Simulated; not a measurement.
# Rb2KF6V, r2SCAN: a self-consistent calculation at fixed positions

Program: an electronic-structure code (development build), plane waves with its own PAW datasets. The cell is a slab in vacuum. It was generated, and needn't be a real material.

## Input

Lengths are in Å, energies in eV and positions fractional. Keys for the starting density, mixing and convergence are left out.

```yaml
crystal:
  lattice:
    - [6.456012, 0.0, 0.0]
    - [-3.124306, -5.524979, 0.0]
    - [0.0, 0.0, 21.04085106]
  atoms:
    - { symbol: Rb, position: [0.559444, 0.451177, 0.52998547] }
    - { symbol: Rb, position: [0.2075, 0.792433, 0.40397606] }
    - { symbol: K, position: [0.199438, 0.760132, 0.59602395] }
    - { symbol: F, position: [0.01778, 0.385621, 0.52251831] }
    - { symbol: F, position: [0.165631, 0.274144, 0.41258183] }
    - { symbol: F, position: [0.723318, 0.820236, 0.41177925] }
    - { symbol: F, position: [0.587848, 0.952003, 0.52253281] }
    - { symbol: F, position: [0.019784, 0.949104, 0.52210124] }
    - { symbol: F, position: [0.729592, 0.25621, 0.41247352] }
    - { symbol: V, position: [0.876576, 0.123496, 0.46748653] }
kpoints:
  mp_grid: { grid: [3, 3, 1], shift: [0.5, 0.0, 0.0] }
magnetization:
  spin_polarized: true
scf:
  occupations: { method: gaussian, width: 0.0893 }
hamiltonian:
  pseudopotentials: { kind: paw }
  xc: r2scan
efield:
  axis: 3
  dipole_correction: true
basis:
  ecutwfc: 500
```

## Result

- Free energy: -15885.5391 eV per cell, -1588.5539 eV per atom (its zero depends on the PAW datasets)
- Energy extrapolated to zero smearing: -15885.5294 eV per cell
- Valence electrons: 82
- k-points at the start of the run: 5
- Spin: collinear
- Total spin moment of the cell: about 1.6 μB

Electrons near each atom are the smooth valence density's integral over a sphere (radii in Å: Rb 1.40, K 1.40, F 0.96, V 1.40). The spheres may overlap, only waves up to 11 Å⁻¹ are summed, and the values aren't ionic charges. The spin moments are the program's own, from other spheres that don't overlap.

| Atom | Electrons | Spin moment, μB |
|---|---|---|
| Rb 1 | 7.43 | 0.00 |
| Rb 2 | 7.43 | 0.00 |
| K 3 | 7.82 | 0.00 |
| F 4 | 6.76 | 0.01 |
| F 5 | 6.69 | 0.01 |
| F 6 | 6.68 | -0.01 |
| F 7 | 6.72 | 0.01 |
| F 8 | 6.71 | 0.00 |
| F 9 | 6.70 | 0.01 |
| V 10 | 12.60 | 1.34 |

Long-wave Fourier components of the smooth valence density, as its integral over the cell times exp(-iG·r), in electrons:

| h k l | d, Å | Re | Im |
|---|---|---|---|
| 0 0 1 | 21.041 | -74.3 | -9.17 |
| 0 0 2 | 10.520 | 54.4 | 14.8 |
| 0 0 3 | 7.014 | -29.3 | -14.6 |
| 1 0 0 | 5.620 | 14.5 | 6.18 |
| 1 -1 0 | 5.529 | -5.65 | 14.5 |
| 0 1 0 | 5.525 | 12.9 | -3.51 |
| 1 0 1 | 5.429 | -8.46 | -9.23 |
| 1 0 -1 | 5.429 | -18.2 | -5.04 |
| 1 -1 1 | 5.347 | 9.26 | -16.5 |
| 1 -1 -1 | 5.347 | -1.00 | -12.1 |
| 0 1 1 | 5.344 | -17.3 | 1.47 |
| 0 1 -1 | 5.344 | -6.83 | 7.80 |
| 0 0 4 | 5.260 | 6.97 | 8.25 |
| 1 0 2 | 4.957 | 2.07 | 13.2 |

This state isn't known to be the ground state.
